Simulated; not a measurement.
# Ni3SSePb2, r2SCAN: a self-consistent calculation at fixed positions

Program: an electronic-structure code (development build), plane waves with its own PAW datasets. The cell is a crystal's, with a point defect. It was generated, and needn't be a real material.

## Input

Lengths are in Å, energies in eV and positions fractional. Keys for the starting density, mixing and convergence are left out.

```yaml
crystal:
  lattice:
    - [2.768649, 4.738863, -0.033447]
    - [-2.796215, 4.754778, 0.024358]
    - [-0.03982, -3.168996, 4.718173]
  atoms:
    - { symbol: Ni, position: [0.008324, 0.988091, 0.496111] }
    - { symbol: Ni, position: [0.492858, 0.983112, 0.489719] }
    - { symbol: Ni, position: [0.002781, 0.500731, 0.495766] }
    - { symbol: S, position: [0.27401, 0.29597, 0.840391] }
    - { symbol: Se, position: [0.735079, 0.702992, 0.156504] }
    - { symbol: Pb, position: [0.498518, 0.510904, 0.507138] }
    - { symbol: Pb, position: [0.004095, 0.99756, 0.989305] }
kpoints:
  mp_grid: { grid: [4, 4, 4], shift: [0.0, 0.0, 0.5] }
magnetization:
  spin_polarized: false
scf:
  occupations: { method: gaussian, width: 0.2395 }
  lower_state_search: "off"
hamiltonian:
  pseudopotentials: { kind: paw }
  xc: r2scan
basis:
  ecutwfc: 500
```

## Result

- Free energy: -47763.4901 eV per cell, -6823.3557 eV per atom (its zero depends on the PAW datasets)
- Energy extrapolated to zero smearing: -47763.4441 eV per cell
- Valence electrons: 104
- k-points at the start of the run: 32
- Spin: not polarised

Electrons near each atom are the smooth valence density's integral over a sphere (radii in Å: Ni 1.38, S 1.32, Se 1.40, Pb 1.40). The spheres may overlap, only waves up to 11 Å⁻¹ are summed, and the values aren't ionic charges.

| Atom | Electrons |
|---|---|
| Ni 1 | 17.84 |
| Ni 2 | 17.75 |
| Ni 3 | 17.96 |
| S 4 | 5.42 |
| Se 5 | 15.36 |
| Pb 6 | 12.06 |
| Pb 7 | 11.96 |

Long-wave Fourier components of the smooth valence density, as its integral over the cell times exp(-iG·r), in electrons:

| h k l | d, Å | Re | Im |
|---|---|---|---|
| 0 0 1 | 4.714 | -38.0 | -8.25 |
| 0 1 0 | 4.580 | 10.6 | 12.5 |
| 1 0 0 | 4.510 | 13.9 | 6.90 |
| 1 1 -1 | 4.503 | 12.5 | -8.87 |
| 1 0 -1 | 4.000 | -10.8 | 5.64 |
| 0 1 -1 | 3.947 | -11.9 | -0.01 |
| 1 1 0 | 3.938 | -11.2 | -5.44 |
| 0 1 1 | 2.873 | 9.38 | 2.75 |
| 1 1 -2 | 2.838 | 9.96 | -6.31 |
| 1 0 1 | 2.819 | 10.5 | 6.77 |
| 1 -1 0 | 2.782 | 12.8 | -2.22 |
| 1 2 -1 | 2.758 | 12.7 | 1.92 |
| 2 1 -1 | 2.744 | 12.9 | -3.74 |
| 1 0 -2 | 2.456 | 2.20 | -6.07 |

This state isn't known to be the ground state.
